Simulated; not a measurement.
# O2Bi2F2Ca2, PBE: a self-consistent calculation at fixed positions

Program: an electronic-structure code (development build), plane waves with its own PAW datasets. The cell is strained, with displaced atoms. It was generated, and needn't be a real material.

## Input

Lengths are in Å, energies in eV and positions fractional. Keys for the starting density, mixing and convergence are left out.

```yaml
crystal:
  lattice:
    - [2.705329, 2.69867, -0.020592]
    - [2.693055, -2.686397, -0.022309]
    - [0.108773, -0.004354, -13.590821]
  atoms:
    - { symbol: O, position: [0.265077, 0.36697, 0.989232] }
    - { symbol: O, position: [0.683711, 0.656644, 0.998836] }
    - { symbol: Bi, position: [0.209754, 0.760509, 0.920276] }
    - { symbol: Bi, position: [0.724326, 0.286429, 0.090497] }
    - { symbol: F, position: [0.234791, 0.252259, 0.496707] }
    - { symbol: F, position: [0.777597, 0.687136, 0.500851] }
    - { symbol: Ca, position: [0.258531, 0.764606, 0.598067] }
    - { symbol: Ca, position: [0.769953, 0.243124, 0.403767] }
kpoints:
  mp_grid: { grid: [5, 5, 2], shift: [0.5, 0.0, 0.0] }
magnetization:
  spin_polarized: false
scf:
  occupations: { method: cold, width: 0.0118 }
  lower_state_search: "off"
hamiltonian:
  pseudopotentials: { kind: paw }
  xc: pbe
basis:
  ecutwfc: 420
```

## Result

- Free energy: -31176.0322 eV per cell, -3897.0040 eV per atom (its zero depends on the PAW datasets)
- Energy extrapolated to zero smearing: -31176.0322 eV per cell
- Valence electrons: 76
- k-points at the start of the run: 26
- Spin: not polarised

Electrons near each atom are the smooth valence density's integral over a sphere (radii in Å: O 0.95, Bi 1.40, F 0.96, Ca 1.40). The spheres may overlap, only waves up to 11 Å⁻¹ are summed, and the values aren't ionic charges.

| Atom | Electrons |
|---|---|
| O 1 | 5.94 |
| O 2 | 5.88 |
| Bi 3 | 13.38 |
| Bi 4 | 13.06 |
| F 5 | 6.75 |
| F 6 | 6.75 |
| Ca 7 | 8.41 |
| Ca 8 | 8.50 |

Long-wave Fourier components of the smooth valence density, as its integral over the cell times exp(-iG·r), in electrons:

| h k l | d, Å | Re | Im |
|---|---|---|---|
| 0 0 1 | 13.589 | 7.11 | -0.41 |
| 0 0 2 | 6.795 | 42.6 | 0.07 |
| 0 0 3 | 4.530 | 0.74 | 0.89 |
| 1 0 0 | 3.821 | 0.51 | -0.29 |
| 0 1 0 | 3.804 | -9.21 | 0.17 |
| 1 0 1 | 3.689 | 13.2 | 0.73 |
| 0 1 1 | 3.674 | -22.2 | 2.92 |
| 1 0 -1 | 3.668 | -20.4 | -1.77 |
| 0 1 -1 | 3.652 | 11.1 | 0.06 |
| 0 0 4 | 3.397 | 2.45 | 3.37 |
| 1 0 2 | 3.346 | 4.58 | 2.86 |
| 0 1 2 | 3.336 | -11.3 | 2.52 |
| 1 0 -2 | 3.315 | -4.53 | -5.22 |
| 0 1 -2 | 3.303 | -5.18 | -0.62 |

This state isn't known to be the ground state.
